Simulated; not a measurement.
# Mg4O6, PBE: a self-consistent calculation at fixed positions

Program: an electronic-structure code (development build), plane waves with its own PAW datasets. The cell is a known structure type with other elements put in, then strained and with its atoms displaced. It was generated, and needn't be a real material.

## Input

Lengths are in Å, energies in eV and positions fractional. Keys for the starting density, mixing and convergence are left out.

```yaml
crystal:
  lattice:
    - [2.493552, 4.243715, -0.038995]
    - [-2.347306, 4.15928, 0.113954]
    - [-0.187971, -2.761605, 4.586658]
  atoms:
    - { symbol: Mg, position: [0.351337, 0.36525, 0.064588] }
    - { symbol: Mg, position: [0.146726, 0.153097, 0.449417] }
    - { symbol: Mg, position: [0.653761, 0.642149, 0.948337] }
    - { symbol: Mg, position: [0.865014, 0.840592, 0.55495] }
    - { symbol: O, position: [0.952935, 0.541662, 0.742737] }
    - { symbol: O, position: [0.253106, 0.944859, 0.748075] }
    - { symbol: O, position: [0.556959, 0.250117, 0.759357] }
    - { symbol: O, position: [0.053572, 0.437765, 0.2492] }
    - { symbol: O, position: [0.755714, 0.056812, 0.251816] }
    - { symbol: O, position: [0.448532, 0.753062, 0.255901] }
kpoints:
  mp_grid: { grid: [5, 5, 4], shift: [0.0, 0.5, 0.0] }
magnetization:
  spin_polarized: false
scf:
  occupations: { method: fermi_dirac }
  lower_state_search: "off"
hamiltonian:
  pseudopotentials: { kind: paw }
  xc: pbe
basis:
  ecutwfc: 420
```

## Result

- Free energy: -11099.5767 eV per cell, -1109.9577 eV per atom (its zero depends on the PAW datasets)
- Energy extrapolated to zero smearing: -11099.3905 eV per cell
- Valence electrons: 76
- k-points at the start of the run: 51
- Spin: not polarised

Electrons near each atom are the smooth valence density's integral over a sphere (radii in Å: Mg 1.40, O 0.95). The spheres may overlap, only waves up to 11 Å⁻¹ are summed, and the values aren't ionic charges.

| Atom | Electrons |
|---|---|
| Mg 1 | 10.49 |
| Mg 2 | 10.72 |
| Mg 3 | 10.43 |
| Mg 4 | 10.47 |
| O 5 | 5.67 |
| O 6 | 5.66 |
| O 7 | 5.60 |
| O 8 | 5.69 |
| O 9 | 5.66 |
| O 10 | 5.63 |

Long-wave Fourier components of the smooth valence density, as its integral over the cell times exp(-iG·r), in electrons:

| h k l | d, Å | Re | Im |
|---|---|---|---|
| 0 0 1 | 4.604 | -0.44 | -0.46 |
| 0 1 0 | 4.022 | -1.41 | -0.27 |
| 1 0 0 | 4.015 | 1.03 | -0.27 |
| 1 1 -1 | 3.996 | 0.57 | 0.49 |
| 1 0 -1 | 3.697 | -13.2 | 0.28 |
| 1 1 0 | 3.619 | -11.5 | -0.44 |
| 0 1 -1 | 3.448 | -12.0 | -0.47 |
| 0 1 1 | 2.733 | -20.1 | 0.01 |
| 1 1 -2 | 2.643 | -19.2 | -0.72 |
| 1 0 1 | 2.624 | -19.9 | 1.16 |
| 2 1 -1 | 2.461 | 15.1 | -0.58 |
| 1 -1 0 | 2.416 | 14.4 | -0.04 |
| 1 2 -1 | 2.386 | 14.9 | -0.08 |
| 1 0 -2 | 2.366 | 1.66 | 1.14 |

This state isn't known to be the ground state.
